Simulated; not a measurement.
# Si, PBE: a self-consistent calculation at fixed positions

Program: an electronic-structure code (development build), plane waves with its own PAW datasets. The system is an isolated atom, molecule or cluster in a periodic box.

## Input

Lengths are in Å, energies in eV and positions fractional. Keys for the starting density, mixing and convergence are left out.

```yaml
crystal:
  lattice:
    - [8.868287, 0.0, 0.0]
    - [0.0, 8.419145, 0.0]
    - [0.0, 0.0, 8.446605]
  atoms:
    - { symbol: Si, position: [0.112476, 0.049906, 0.426129] }
kpoints:
  mp_grid: { grid: [1, 1, 1], shift: [0.0, 0.0, 0.0] }
magnetization:
  spin_polarized: false
scf:
  occupations: { method: fermi_dirac }
  lower_state_search: "off"
hamiltonian:
  pseudopotentials: { kind: paw }
  xc: pbe
basis:
  ecutwfc: 420
```

## Result

- Free energy: -630.7630 eV per cell, -630.7630 eV per atom (its zero depends on the PAW datasets)
- Energy extrapolated to zero smearing: -630.5721 eV per cell
- Valence electrons: 4
- k-points at the start of the run: 1
- Spin: not polarised

Electrons near each atom are the smooth valence density's integral over a sphere (radii in Å: Si 1.40). The spheres may overlap, only waves up to 11 Å⁻¹ are summed, and the values aren't ionic charges.

| Atom | Electrons |
|---|---|
| Si 1 | 2.54 |

Long-wave Fourier components of the smooth valence density, as its integral over the cell times exp(-iG·r), in electrons:

| h k l | d, Å | Re | Im |
|---|---|---|---|
| 1 0 0 | 8.868 | 2.56 | -2.19 |
| 0 0 1 | 8.447 | -2.97 | -1.49 |
| 0 1 0 | 8.419 | 3.15 | -1.02 |
| 1 0 1 | 6.116 | -2.73 | 0.68 |
| 1 0 -1 | 6.116 | -1.09 | 2.59 |
| 1 1 0 | 6.106 | 1.47 | -2.39 |
| 1 -1 0 | 6.106 | 2.59 | -1.08 |
| 0 1 1 | 5.963 | -2.73 | -0.41 |
| 0 1 -1 | 5.963 | -1.97 | 1.94 |
| 1 1 1 | 4.948 | -2.00 | 1.24 |
| 1 1 -1 | 4.948 | -0.20 | 2.34 |
| 1 -1 1 | 4.948 | -2.34 | -0.17 |
| 1 -1 -1 | 4.948 | -1.54 | 1.78 |
| 2 0 0 | 4.434 | 0.32 | -2.04 |

This state isn't known to be the ground state.
